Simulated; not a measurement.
# Hg2In4S8, r2SCAN: a self-consistent calculation at fixed positions

Program: an electronic-structure code (development build), plane waves with its own PAW datasets. The cell is strained, with displaced atoms. It was generated, and needn't be a real material.

## Input

Lengths are in Å, energies in eV and positions fractional. Keys for the starting density, mixing and convergence are left out.

```yaml
crystal:
  lattice:
    - [-0.005345, 5.469305, 5.484758]
    - [5.449928, -0.007631, 5.487044]
    - [5.477204, 5.498867, -0.034907]
  atoms:
    - { symbol: Hg, position: [0.961779, 0.007219, 0.027526] }
    - { symbol: Hg, position: [0.290025, 0.240828, 0.167368] }
    - { symbol: In, position: [0.700445, 0.613644, 0.618249] }
    - { symbol: In, position: [0.055628, 0.705726, 0.616437] }
    - { symbol: In, position: [0.643198, 0.651932, 0.071401] }
    - { symbol: In, position: [0.623239, 0.09705, 0.640865] }
    - { symbol: S, position: [0.372815, 0.360542, 0.444417] }
    - { symbol: S, position: [0.352842, 0.867427, 0.894468] }
    - { symbol: S, position: [0.324079, 0.356459, 0.838338] }
    - { symbol: S, position: [0.865045, 0.412127, 0.815454] }
    - { symbol: S, position: [0.875909, 0.380781, 0.396673] }
    - { symbol: S, position: [0.855487, 0.805516, 0.884378] }
    - { symbol: S, position: [0.409245, 0.871227, 0.337787] }
    - { symbol: S, position: [0.863529, 0.828937, 0.459892] }
kpoints:
  mp_grid: { grid: [3, 3, 3], shift: [0.5, 0.5, 0.5] }
magnetization:
  spin_polarized: false
scf:
  occupations: { method: cold, width: 0.0314 }
  lower_state_search: "off"
hamiltonian:
  pseudopotentials: { kind: paw }
  xc: r2scan
basis:
  ecutwfc: 500
```

## Result

- Free energy: -57344.0709 eV per cell, -4096.0051 eV per atom (its zero depends on the PAW datasets)
- Energy extrapolated to zero smearing: -57344.0708 eV per cell
- Valence electrons: 140
- k-points at the start of the run: 14
- Spin: not polarised

Electrons near each atom are the smooth valence density's integral over a sphere (radii in Å: Hg 1.40, In 1.40, S 1.32). The spheres may overlap, only waves up to 11 Å⁻¹ are summed, and the values aren't ionic charges.

| Atom | Electrons |
|---|---|
| Hg 1 | 18.46 |
| Hg 2 | 18.80 |
| In 3 | 12.15 |
| In 4 | 12.17 |
| In 5 | 11.72 |
| In 6 | 11.44 |
| S 7 | 5.21 |
| S 8 | 5.30 |
| S 9 | 5.53 |
| S 10 | 5.77 |
| S 11 | 5.25 |
| S 12 | 5.99 |
| S 13 | 5.31 |
| S 14 | 6.18 |

Long-wave Fourier components of the smooth valence density, as the integral over the cell of the density times exp(-iG·r), in electrons:

| h k l | d, Å | Re | Im |
|---|---|---|---|
| 0 0 1 | 6.370 | 8.81 | 5.26 |
| 0 1 0 | 6.327 | 6.37 | 4.58 |
| 1 0 0 | 6.324 | 4.96 | 10.3 |
| 1 1 1 | 6.316 | -3.74 | -7.84 |
| 1 1 0 | 5.503 | -16.1 | 6.23 |
| 1 0 1 | 5.488 | -12.8 | -3.51 |
| 0 1 1 | 5.466 | -0.29 | -11.9 |
| 0 1 -1 | 3.899 | 29.0 | -2.06 |
| 1 0 -1 | 3.890 | 24.4 | -11.7 |
| 1 1 2 | 3.881 | 28.3 | 10.6 |
| 2 1 1 | 3.873 | 31.9 | 10.2 |
| 1 2 1 | 3.867 | 28.3 | 0.24 |
| 1 -1 0 | 3.865 | 30.6 | -12.5 |
| 1 1 -1 | 3.328 | 16.8 | -16.3 |

This state isn't known to be the ground state.
